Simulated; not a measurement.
# SeLu, a composed functional: a self-consistent calculation at fixed positions

Program: an electronic-structure code (development build), plane waves with its own PAW datasets. The cell is a known structure type with other elements put in, at an estimated volume. It was generated, and needn't be a real material.

## Input

Lengths are in Å, energies in eV and positions fractional. Keys for the starting density, mixing and convergence are left out.

```yaml
crystal:
  lattice:
    - [0.0, 2.837366, 2.837366]
    - [2.837366, 0.0, 2.837366]
    - [2.837366, 2.837366, 0.0]
  atoms:
    - { symbol: Se, position: [0.0, 0.0, 0.0] }
    - { symbol: Lu, position: [0.5, 0.5, 0.5] }
kpoints:
  mp_grid: { grid: [6, 6, 6], shift: [0.0, 0.0, 0.0] }
magnetization:
  spin_polarized: false
scf:
  occupations: { method: fermi_dirac }
  lower_state_search: "off"
hamiltonian:
  pseudopotentials: { kind: paw }
  xc: { exchange: r2scan, correlation: pbe }
basis:
  ecutwfc: 500
```

## Result

- Free energy: -20222.8150 eV per cell, -10111.4075 eV per atom (its zero depends on the PAW datasets)
- Energy extrapolated to zero smearing: -20222.8052 eV per cell
- Valence electrons: 41
- k-points at the start of the run: 16
- Spin: not polarised

Electrons near each atom are the smooth valence density's integral over a sphere (radii in Å: Se 1.40, Lu 1.40). The spheres may overlap, only waves up to 11 Å⁻¹ are summed, and the values aren't ionic charges.

| Atom | Electrons |
|---|---|
| Se 1 | 15.25 |
| Lu 2 | 22.84 |

Long-wave Fourier components of the smooth valence density, as its integral over the cell times exp(-iG·r), in electrons:

| h k l | d, Å | Re | Im |
|---|---|---|---|
| 0 0 1 | 3.276 | -6.47 | 0.00 |
| 0 1 0 | 3.276 | -6.47 | 0.00 |
| 1 0 0 | 3.276 | -6.47 | 0.00 |
| 1 1 1 | 3.276 | -6.47 | 0.00 |
| 0 1 1 | 2.837 | 27.1 | 0.00 |
| 1 0 1 | 2.837 | 27.1 | 0.00 |
| 1 1 0 | 2.837 | 27.1 | 0.00 |
| 0 1 -1 | 2.006 | 20.4 | 0.00 |
| 1 0 -1 | 2.006 | 20.4 | 0.00 |
| 1 1 2 | 2.006 | 20.4 | 0.00 |
| 1 2 1 | 2.006 | 20.4 | 0.00 |
| 1 -1 0 | 2.006 | 20.4 | 0.00 |
| 2 1 1 | 2.006 | 20.4 | 0.00 |
| 0 1 2 | 1.711 | -3.98 | 0.00 |

This state isn't known to be the ground state.
